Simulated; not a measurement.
# Au2Lu2, HSE06: a self-consistent calculation at fixed positions

Program: an electronic-structure code (development build), plane waves with its own PAW datasets. The cell is strained, with displaced atoms. It was generated, and needn't be a real material.

## Input

Lengths are in Å, energies in eV and positions fractional. Keys for the starting density, mixing and convergence are left out.

```yaml
crystal:
  lattice:
    - [3.431721, -0.01957, -3.415924]
    - [-0.00899, 3.461202, 0.01058]
    - [3.456653, 0.00159, 3.440857]
  atoms:
    - { symbol: Au, position: [0.985541, 0.925212, 0.995072] }
    - { symbol: Au, position: [0.510823, 0.033228, 0.512727] }
    - { symbol: Lu, position: [0.006188, 0.562035, 0.538237] }
    - { symbol: Lu, position: [0.523944, 0.520833, 0.028083] }
kpoints:
  mp_grid: { grid: [2, 3, 2], shift: [0, 0, 0] }
magnetization:
  spin_polarized: false
scf:
  occupations: { method: fermi_dirac }
hamiltonian:
  pseudopotentials: { kind: paw }
  xc: hse06
basis:
  ecutwfc: 420
```

## Result

The hybrid ran on the mesh above. Its free energy and density were then corrected to a 4×5×4 mesh, by adding the change that a PBE run showed between the two meshes.

- Free energy: -55771.5882 eV per cell, -13942.8970 eV per atom (its zero depends on the PAW datasets)
- Valence electrons: 88
- k-points at the start of the run: 8
- Spin: not polarised

Electrons near each atom are the smooth valence density's integral over a sphere (radii in Å: Au 1.40, Lu 1.40). The spheres may overlap, only waves up to 11 Å⁻¹ are summed, and the values aren't ionic charges.

| Atom | Electrons |
|---|---|
| Au 1 | 18.13 |
| Au 2 | 18.02 |
| Lu 3 | 22.99 |
| Lu 4 | 22.95 |

Long-wave Fourier components of the smooth valence density, as its integral over the cell times exp(-iG·r), in electrons:

| h k l | d, Å | Re | Im |
|---|---|---|---|
| 0 0 1 | 4.877 | 0.31 | 3.06 |
| 1 0 0 | 4.842 | 0.19 | 4.84 |
| 0 1 0 | 3.461 | -10.9 | 12.8 |
| 1 0 1 | 3.444 | -9.26 | 10.7 |
| 1 0 -1 | 3.428 | -10.4 | -3.24 |
| 1 -1 0 | 2.826 | 0.30 | -11.7 |
| 0 1 1 | 2.824 | -3.34 | 3.79 |
| 0 1 -1 | 2.822 | -1.15 | 2.96 |
| 1 1 0 | 2.805 | -0.47 | 11.2 |
| 1 -1 1 | 2.448 | 47.9 | -3.90 |
| 1 -1 -1 | 2.443 | 45.0 | 8.95 |
| 0 0 2 | 2.439 | 45.8 | -13.0 |
| 1 1 1 | 2.435 | 41.6 | -13.8 |
| 1 1 -1 | 2.428 | 46.6 | -1.44 |

This state isn't known to be the ground state.
